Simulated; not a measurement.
# Sr2ZnN2, revPBE0: a self-consistent calculation at fixed positions

Program: an electronic-structure code (development build), plane waves with its own PAW datasets. The cell is strained, with displaced atoms. It was generated, and needn't be a real material.

## Input

Lengths are in Å, energies in eV and positions fractional. Keys for the starting density, mixing and convergence are left out.

```yaml
crystal:
  lattice:
    - [0.001575, 3.862529, 0.008177]
    - [3.887274, 0.001575, 0.008648]
    - [1.929923, 1.91834, -6.46163]
  atoms:
    - { symbol: Sr, position: [0.37374, 0.323772, 0.312113] }
    - { symbol: Sr, position: [0.663384, 0.649598, 0.681176] }
    - { symbol: Zn, position: [0.992147, 0.977786, 0.004772] }
    - { symbol: "N", position: [0.13438, 0.148964, 0.70841] }
    - { symbol: "N", position: [0.858481, 0.848456, 0.288376] }
kpoints:
  mp_grid: { grid: [3, 3, 2], shift: [0, 0, 0] }
magnetization:
  spin_polarized: false
scf:
  occupations: { method: gaussian, width: 0.0149 }
hamiltonian:
  pseudopotentials: { kind: paw }
  xc: revpbe0
basis:
  ecutwfc: 420
```

## Result

The hybrid ran on the mesh above. Its free energy and density were then corrected to a 5×5×3 mesh, by adding the change that a revPBE run showed between the two meshes.

- Free energy: -11194.2569 eV per cell, -2238.8514 eV per atom (its zero depends on the PAW datasets)
- Valence electrons: 42
- k-points at the start of the run: 10
- Spin: not polarised

Electrons near each atom are the smooth valence density's integral over a sphere (radii in Å: Sr 1.40, Zn 1.40, N 1.02). The spheres may overlap, only waves up to 11 Å⁻¹ are summed, and the values aren't ionic charges.

| Atom | Electrons |
|---|---|
| Sr 1 | 8.08 |
| Sr 2 | 8.08 |
| Zn 3 | 11.87 |
| N 4 | 4.73 |
| N 5 | 4.79 |

Long-wave Fourier components of the smooth valence density, as the integral over the cell of the density times exp(-iG·r), in electrons:

| h k l | d, Å | Re | Im |
|---|---|---|---|
| 0 0 1 | 6.470 | 1.91 | -0.47 |
| 0 1 0 | 3.728 | 8.14 | 0.84 |
| 0 1 1 | 3.718 | 7.98 | 0.42 |
| 1 0 0 | 3.705 | 7.66 | 1.41 |
| 1 0 1 | 3.697 | 8.62 | 0.86 |
| 0 0 2 | 3.235 | -5.15 | -0.95 |
| 0 1 -1 | 2.894 | 10.6 | 1.96 |
| 1 0 -1 | 2.884 | 10.6 | -0.60 |
| 0 1 2 | 2.881 | 10.7 | 1.56 |
| 1 0 2 | 2.871 | 10.7 | -1.01 |
| 1 1 1 | 2.741 | 22.5 | 1.44 |
| 1 -1 0 | 2.739 | 22.4 | -2.24 |
| 1 1 0 | 2.529 | 3.38 | 1.48 |
| 1 -1 1 | 2.522 | 1.96 | -0.32 |

This state isn't known to be the ground state.
